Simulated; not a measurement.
# Ba2MnFCl6, PBE +U: a self-consistent calculation at fixed positions

Program: an electronic-structure code (development build), plane waves with its own PAW datasets. The cell is a known structure type with other elements put in, then strained and with its atoms displaced. It was generated, and needn't be a real material.

## Input

Lengths are in Å, energies in eV and positions fractional. Keys for the starting density, mixing and convergence are left out.

```yaml
crystal:
  lattice:
    - [0.017111, 4.70799, 4.647797]
    - [4.65912, 0.001646, 4.663262]
    - [4.598821, 4.663155, 0.061946]
  atoms:
    - { symbol: Ba, position: [0.239825, 0.246332, 0.28247] }
    - { symbol: Ba, position: [0.809567, 0.659876, 0.718729] }
    - { symbol: Mn, position: [0.013238, 0.967731, 0.970402] }
    - { symbol: F, position: [0.534172, 0.517897, 0.459065] }
    - { symbol: Cl, position: [0.809859, 0.228471, 0.234922] }
    - { symbol: Cl, position: [0.257775, 0.754612, 0.2543] }
    - { symbol: Cl, position: [0.26557, 0.744583, 0.735374] }
    - { symbol: Cl, position: [0.809328, 0.277737, 0.698924] }
    - { symbol: Cl, position: [0.256704, 0.240088, 0.796355] }
    - { symbol: Cl, position: [0.758783, 0.714576, 0.287606] }
kpoints:
  mp_grid: { grid: [4, 4, 4], shift: [0.0, 0.5, 0.5] }
magnetization:
  spin_polarized: true
scf:
  occupations: { method: fermi_dirac, width: 0.0231 }
hamiltonian:
  pseudopotentials: { kind: paw }
  xc: pbe
  hubbard:
    projectors: all-electron-ortho-atomic
    sites:
      - { species: Mn, l: d, u_eff: 3.54 }
      - { species: F, l: p, u_eff: 0.0 }
    v: [{ species: [Mn, F], l: [d, p], v: 1.2, r_cut: 5.156 }]
basis:
  ecutwfc: 420
```

## Result

- Free energy: -23092.5867 eV per cell, -2309.2587 eV per atom (its zero depends on the PAW datasets)
- Energy extrapolated to zero smearing: -23092.5844 eV per cell
- Valence electrons: 84
- k-points at the start of the run: 32
- Spin: collinear
- Total spin moment of the cell: about -4.0 μB

Electrons near each atom are the smooth valence density's integral over a sphere (radii in Å: Ba 1.40, Mn 1.40, F 0.96, Cl 1.28). The spheres may overlap, only waves up to 11 Å⁻¹ are summed, and the values aren't ionic charges. The spin moments are the program's own, from other spheres that don't overlap.

| Atom | Electrons | Spin moment, μB |
|---|---|---|
| Ba 1 | 7.37 | 0.00 |
| Ba 2 | 7.46 | 0.00 |
| Mn 3 | 14.61 | -3.77 |
| F 4 | 6.69 | 0.26 |
| Cl 5 | 6.30 | 0.03 |
| Cl 6 | 6.31 | 0.00 |
| Cl 7 | 6.41 | -0.02 |
| Cl 8 | 6.47 | -0.04 |
| Cl 9 | 6.31 | 0.00 |
| Cl 10 | 6.39 | 0.10 |

Long-wave Fourier components of the smooth valence density, as its integral over the cell times exp(-iG·r), in electrons:

| h k l | d, Å | Re | Im |
|---|---|---|---|
| 1 1 1 | 5.392 | 7.87 | 4.70 |
| 0 1 0 | 5.390 | 1.64 | 2.26 |
| 1 0 0 | 5.365 | 13.0 | -0.98 |
| 0 0 1 | 5.297 | 2.16 | 0.39 |
| 1 0 1 | 4.684 | 16.8 | -0.67 |
| 1 1 0 | 4.624 | 16.3 | -7.95 |
| 0 1 1 | 4.620 | 18.2 | -0.10 |
| 2 1 1 | 3.308 | 16.7 | 3.12 |
| 1 -1 0 | 3.305 | 14.9 | -4.97 |
| 1 2 1 | 3.296 | 13.2 | 5.25 |
| 0 1 -1 | 3.274 | 16.8 | -0.73 |
| 1 1 2 | 3.274 | 13.5 | 3.73 |
| 1 0 -1 | 3.241 | 14.5 | -8.27 |
| 2 0 1 | 2.829 | 3.97 | 1.14 |

This state isn't known to be the ground state.
